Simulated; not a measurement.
# Y2Ta2Ba4O12, r2SCAN: a self-consistent calculation at fixed positions

Program: an electronic-structure code (development build), plane waves with its own PAW datasets. The cell is disordered. It was generated, and needn't be a real material.

## Input

Lengths are in Å, energies in eV and positions fractional. Keys for the starting density, mixing and convergence are left out.

```yaml
crystal:
  lattice:
    - [7.401497, 0.531656, 0.11116]
    - [0.091963, 7.923067, 1.311505]
    - [0.766695, 1.344767, 6.010202]
  atoms:
    - { symbol: "Y", position: [0.230307, 0.432408, 0.26613] }
    - { symbol: "Y", position: [0.558751, 0.145145, 0.435994] }
    - { symbol: Ta, position: [0.863829, 0.447644, 0.767727] }
    - { symbol: Ta, position: [0.662245, 0.111347, 0.914045] }
    - { symbol: Ba, position: [0.274875, 0.967573, 0.209089] }
    - { symbol: Ba, position: [0.077294, 0.054255, 0.704555] }
    - { symbol: Ba, position: [0.405571, 0.604352, 0.690748] }
    - { symbol: Ba, position: [0.874818, 0.727987, 0.230936] }
    - { symbol: O, position: [0.765134, 0.39198, 0.196256] }
    - { symbol: O, position: [0.926133, 0.954169, 0.423905] }
    - { symbol: O, position: [0.91426, 0.7143, 0.814216] }
    - { symbol: O, position: [0.211412, 0.334545, 0.732994] }
    - { symbol: O, position: [0.033815, 0.212181, 0.009114] }
    - { symbol: O, position: [0.843218, 0.113931, 0.189157] }
    - { symbol: O, position: [0.784987, 0.901118, 0.685598] }
    - { symbol: O, position: [0.565197, 0.813757, 0.058887] }
    - { symbol: O, position: [0.079403, 0.756112, 0.581011] }
    - { symbol: O, position: [0.476522, 0.315088, 0.042158] }
    - { symbol: O, position: [0.592348, 0.507643, 0.044465] }
    - { symbol: O, position: [0.988464, 0.217776, 0.28356] }
kpoints:
  mp_grid: { grid: [3, 3, 3], shift: [0.5, 0.5, 0.5] }
magnetization:
  spin_polarized: false
scf:
  occupations: { method: fermi_dirac, width: 0.0336 }
  lower_state_search: "off"
hamiltonian:
  pseudopotentials: { kind: paw }
  xc: r2scan
basis:
  ecutwfc: 500
```

## Result

- Free energy: -58260.5128 eV per cell, -2913.0256 eV per atom (its zero depends on the PAW datasets)
- Energy extrapolated to zero smearing: -58260.4826 eV per cell
- Valence electrons: 160
- k-points at the start of the run: 14
- Spin: not polarised

Electrons near each atom are the smooth valence density's integral over a sphere (radii in Å: Y 1.40, Ta 1.40, Ba 1.40, O 0.95). The spheres may overlap, only waves up to 11 Å⁻¹ are summed, and the values aren't ionic charges.

| Atom | Electrons |
|---|---|
| Y 1 | 8.80 |
| Y 2 | 8.84 |
| Ta 3 | 10.72 |
| Ta 4 | 10.96 |
| Ba 5 | 7.51 |
| Ba 6 | 7.54 |
| Ba 7 | 7.41 |
| Ba 8 | 7.47 |
| O 9 | 5.44 |
| O 10 | 5.54 |
| O 11 | 5.52 |
| O 12 | 5.51 |
| O 13 | 5.55 |
| O 14 | 5.59 |
| O 15 | 5.49 |
| O 16 | 5.51 |
| O 17 | 5.56 |
| O 18 | 5.59 |
| O 19 | 5.48 |
| O 20 | 5.57 |

Long-wave Fourier components of the smooth valence density, as the integral over the cell of the density times exp(-iG·r), in electrons:

| h k l | d, Å | Re | Im |
|---|---|---|---|
| 0 1 0 | 7.447 | 6.01 | -17.5 |
| 1 0 0 | 7.330 | 15.7 | 18.9 |
| 0 0 1 | 5.708 | 13.3 | -1.70 |
| 0 1 1 | 5.634 | -16.7 | -16.9 |
| 1 1 0 | 5.304 | 4.52 | 10.7 |
| 1 -1 0 | 5.148 | 6.44 | 3.59 |
| 1 1 1 | 4.838 | -5.69 | -17.6 |
| 1 0 1 | 4.822 | -15.0 | 18.2 |
| 1 0 -1 | 4.241 | -10.6 | 7.52 |
| 1 -1 -1 | 4.170 | -2.56 | 2.80 |
| 0 1 -1 | 3.894 | 2.30 | -4.43 |
| 0 2 1 | 3.824 | -0.16 | 3.49 |
| 0 2 0 | 3.724 | -0.68 | 1.02 |
| 2 0 0 | 3.665 | 5.28 | 2.38 |

This state isn't known to be the ground state.
